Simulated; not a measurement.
# GaCsRb2F6, PBE: a self-consistent calculation at fixed positions

Program: an electronic-structure code (development build), plane waves with its own PAW datasets. The cell is a known structure type with other elements put in, then strained and with its atoms displaced. It was generated, and needn't be a real material.

## Input

Lengths are in Å, energies in eV and positions fractional. Keys for the starting density, mixing and convergence are left out.

```yaml
crystal:
  lattice:
    - [-0.009157, 6.383811, 0.131491]
    - [6.439406, -0.009157, 0.167368]
    - [3.096517, 3.094144, -4.419784]
  atoms:
    - { symbol: Ga, position: [0.011306, 0.013627, 0.994662] }
    - { symbol: Cs, position: [0.515612, 0.508182, 0.983488] }
    - { symbol: Rb, position: [0.74813, 0.243681, 0.510148] }
    - { symbol: Rb, position: [0.237668, 0.747538, 0.510282] }
    - { symbol: F, position: [0.255786, 0.797118, 0.020266] }
    - { symbol: F, position: [0.831415, 0.747471, 0.988067] }
    - { symbol: F, position: [0.734601, 0.189057, 0.989959] }
    - { symbol: F, position: [0.202803, 0.265315, 0.983882] }
    - { symbol: F, position: [0.209616, 0.198636, 0.585959] }
    - { symbol: F, position: [0.78111, 0.788779, 0.430673] }
kpoints:
  mp_grid: { grid: [4, 4, 4], shift: [0.0, 0.5, 0.0] }
magnetization:
  spin_polarized: false
scf:
  occupations: { method: fermi_dirac }
  lower_state_search: "off"
hamiltonian:
  pseudopotentials: { kind: paw }
  xc: pbe
basis:
  ecutwfc: 420
```

## Result

- Free energy: -20848.1109 eV per cell, -2084.8111 eV per atom (its zero depends on the PAW datasets)
- Energy extrapolated to zero smearing: -20848.1109 eV per cell
- Valence electrons: 82
- k-points at the start of the run: 32
- Spin: not polarised

Electrons near each atom are the smooth valence density's integral over a sphere (radii in Å: Ga 1.40, Cs 1.40, Rb 1.40, F 0.96). The spheres may overlap, only waves up to 11 Å⁻¹ are summed, and the values aren't ionic charges.

| Atom | Electrons |
|---|---|
| Ga 1 | 12.38 |
| Cs 2 | 6.84 |
| Rb 3 | 7.44 |
| Rb 4 | 7.45 |
| F 5 | 6.69 |
| F 6 | 6.70 |
| F 7 | 6.70 |
| F 8 | 6.70 |
| F 9 | 6.72 |
| F 10 | 6.69 |

Long-wave Fourier components of the smooth valence density, as its integral over the cell times exp(-iG·r), in electrons:

| h k l | d, Å | Re | Im |
|---|---|---|---|
| 0 1 0 | 5.391 | 12.3 | -0.19 |
| 1 0 0 | 5.332 | 12.5 | -0.64 |
| 0 1 1 | 5.133 | 12.4 | -0.83 |
| 1 0 1 | 5.130 | 11.1 | -0.58 |
| 0 0 1 | 4.562 | 18.1 | 3.01 |
| 1 -1 0 | 4.540 | 15.6 | -1.07 |
| 1 1 1 | 4.520 | 15.7 | -0.23 |
| 1 1 0 | 3.322 | 11.9 | 0.39 |
| 1 -1 1 | 3.230 | 10.9 | 1.54 |
| 0 2 1 | 3.216 | 13.5 | -1.58 |
| 1 -1 -1 | 3.206 | 10.7 | -2.20 |
| 2 0 1 | 3.190 | 14.1 | -0.34 |
| 1 1 2 | 3.110 | 9.80 | -0.97 |
| 0 1 -1 | 2.806 | 0.32 | -1.03 |

This state isn't known to be the ground state.
